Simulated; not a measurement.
# YKS2, a composed functional: a self-consistent calculation at fixed positions

Program: an electronic-structure code (development build), plane waves with its own PAW datasets. The cell is strained, with displaced atoms. It was generated, and needn't be a real material.

## Input

Lengths are in Å, energies in eV and positions fractional. Keys for the starting density, mixing and convergence are left out.

```yaml
crystal:
  lattice:
    - [4.002779, -0.032599, -0.034773]
    - [-2.029621, 3.520052, -0.00793]
    - [-0.044253, -2.388856, 7.36412]
  atoms:
    - { symbol: "Y", position: [0.505255, 0.9906, 0.510385] }
    - { symbol: K, position: [0.002834, 0.006066, 0.010799] }
    - { symbol: S, position: [0.238258, 0.464946, 0.715613] }
    - { symbol: S, position: [0.770281, 0.524529, 0.295518] }
kpoints:
  mp_grid: { grid: [5, 5, 3], shift: [0.5, 0.0, 0.0] }
magnetization:
  spin_polarized: false
scf:
  occupations: { method: gaussian, width: 0.2008 }
  lower_state_search: "off"
hamiltonian:
  pseudopotentials: { kind: paw }
  xc:
    exchange: { pbe: { weight: 1.0, kappa: 0.509, mu: 0.1427 } }
    correlation: pbe
basis:
  ecutwfc: 420
```

## Result

- Free energy: -7089.8908 eV per cell, -1772.4727 eV per atom (its zero depends on the PAW datasets)
- Energy extrapolated to zero smearing: -7089.8908 eV per cell
- Valence electrons: 32
- k-points at the start of the run: 38
- Spin: not polarised

Electrons near each atom are the smooth valence density's integral over a sphere (radii in Å: Y 1.40, K 1.40, S 1.32). The spheres may overlap, only waves up to 11 Å⁻¹ are summed, and the values aren't ionic charges.

| Atom | Electrons |
|---|---|
| Y 1 | 8.79 |
| K 2 | 7.86 |
| S 3 | 5.35 |
| S 4 | 5.33 |

Long-wave Fourier components of the smooth valence density, as the integral over the cell of the density times exp(-iG·r), in electrons:

| h k l | d, Å | Re | Im |
|---|---|---|---|
| 0 0 1 | 7.346 | -4.11 | 0.15 |
| 0 0 2 | 3.673 | 5.88 | -1.19 |
| 0 1 -1 | 3.468 | 0.15 | -0.55 |
| 1 -1 0 | 3.461 | 0.29 | 0.64 |
| 1 0 0 | 3.398 | 0.39 | 0.08 |
| 1 -1 1 | 3.328 | 5.05 | -0.59 |
| 0 1 0 | 3.324 | 5.11 | -0.07 |
| 1 0 -1 | 3.314 | 5.07 | 0.41 |
| 0 1 -2 | 2.976 | 15.1 | 1.97 |
| 1 -1 -1 | 2.965 | 15.1 | 0.17 |
| 1 0 1 | 2.896 | 14.5 | -1.19 |
| 1 0 -2 | 2.747 | 1.68 | 0.16 |
| 1 -1 2 | 2.730 | 1.82 | 0.27 |
| 0 1 1 | 2.723 | 1.81 | -0.46 |

This state isn't known to be the ground state.
